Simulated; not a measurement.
# Sc5NiSe, a composed functional: a self-consistent calculation at fixed positions

Program: an electronic-structure code (development build), plane waves with its own PAW datasets. The cell is a known structure type with other elements put in, at an estimated volume. It was generated, and needn't be a real material.

## Input

Lengths are in Å, energies in eV and positions fractional. Keys for the starting density, mixing and convergence are left out.

```yaml
crystal:
  lattice:
    - [4.182102, 0.0, 0.0]
    - [0.0, 4.182102, 0.0]
    - [0.0, 0.0, 7.345241]
  atoms:
    - { symbol: Sc, position: [0.5, 0.0, 0.7262] }
    - { symbol: Sc, position: [0.0, 0.5, 0.7262] }
    - { symbol: Sc, position: [0.5, 0.0, 0.2738] }
    - { symbol: Sc, position: [0.0, 0.5, 0.2738] }
    - { symbol: Sc, position: [0.0, 0.0, 0.0] }
    - { symbol: Ni, position: [0.5, 0.5, 0.0] }
    - { symbol: Se, position: [0.0, 0.0, 0.5] }
kpoints:
  mp_grid: { grid: [4, 4, 3], shift: [0.5, 0.5, 0.5] }
magnetization:
  spin_polarized: false
scf:
  occupations: { method: fermi_dirac }
  lower_state_search: "off"
hamiltonian:
  pseudopotentials: { kind: paw }
  xc: { exchange: { pbe: 0.3, rpbe: 0.7 }, correlation: pbesol }
basis:
  ecutwfc: 420
```

## Result

- Free energy: -22041.2082 eV per cell, -3148.7440 eV per atom (its zero depends on the PAW datasets)
- Energy extrapolated to zero smearing: -22041.0432 eV per cell
- Valence electrons: 89
- k-points at the start of the run: 6
- Spin: not polarised

Electrons near each atom are the smooth valence density's integral over a sphere (radii in Å: Sc 1.40, Ni 1.38, Se 1.40). The spheres may overlap, only waves up to 11 Å⁻¹ are summed, and the values aren't ionic charges.

| Atom | Electrons |
|---|---|
| Sc 1 | 9.79 |
| Sc 2 | 9.79 |
| Sc 3 | 9.79 |
| Sc 4 | 9.79 |
| Sc 5 | 9.79 |
| Ni 6 | 17.59 |
| Se 7 | 15.47 |

Long-wave Fourier components of the smooth valence density, as its integral over the cell times exp(-iG·r), in electrons:

| h k l | d, Å | Re | Im |
|---|---|---|---|
| 0 0 1 | 7.345 | 6.38 | 0.00 |
| 0 1 0 | 4.182 | 5.34 | 0.00 |
| 1 0 0 | 4.182 | 5.34 | 0.00 |
| 0 0 2 | 3.673 | 6.02 | 0.00 |
| 0 1 1 | 3.634 | -19.5 | 0.00 |
| 0 1 -1 | 3.634 | -19.5 | 0.00 |
| 1 0 1 | 3.634 | -19.5 | 0.00 |
| 1 0 -1 | 3.634 | -19.5 | 0.00 |
| 1 1 0 | 2.957 | 5.64 | 0.00 |
| 1 -1 0 | 2.957 | 5.64 | 0.00 |
| 0 1 2 | 2.760 | 3.12 | 0.00 |
| 0 1 -2 | 2.760 | 3.12 | 0.00 |
| 1 0 2 | 2.760 | 3.12 | 0.00 |
| 1 0 -2 | 2.760 | 3.12 | 0.00 |

This state isn't known to be the ground state.
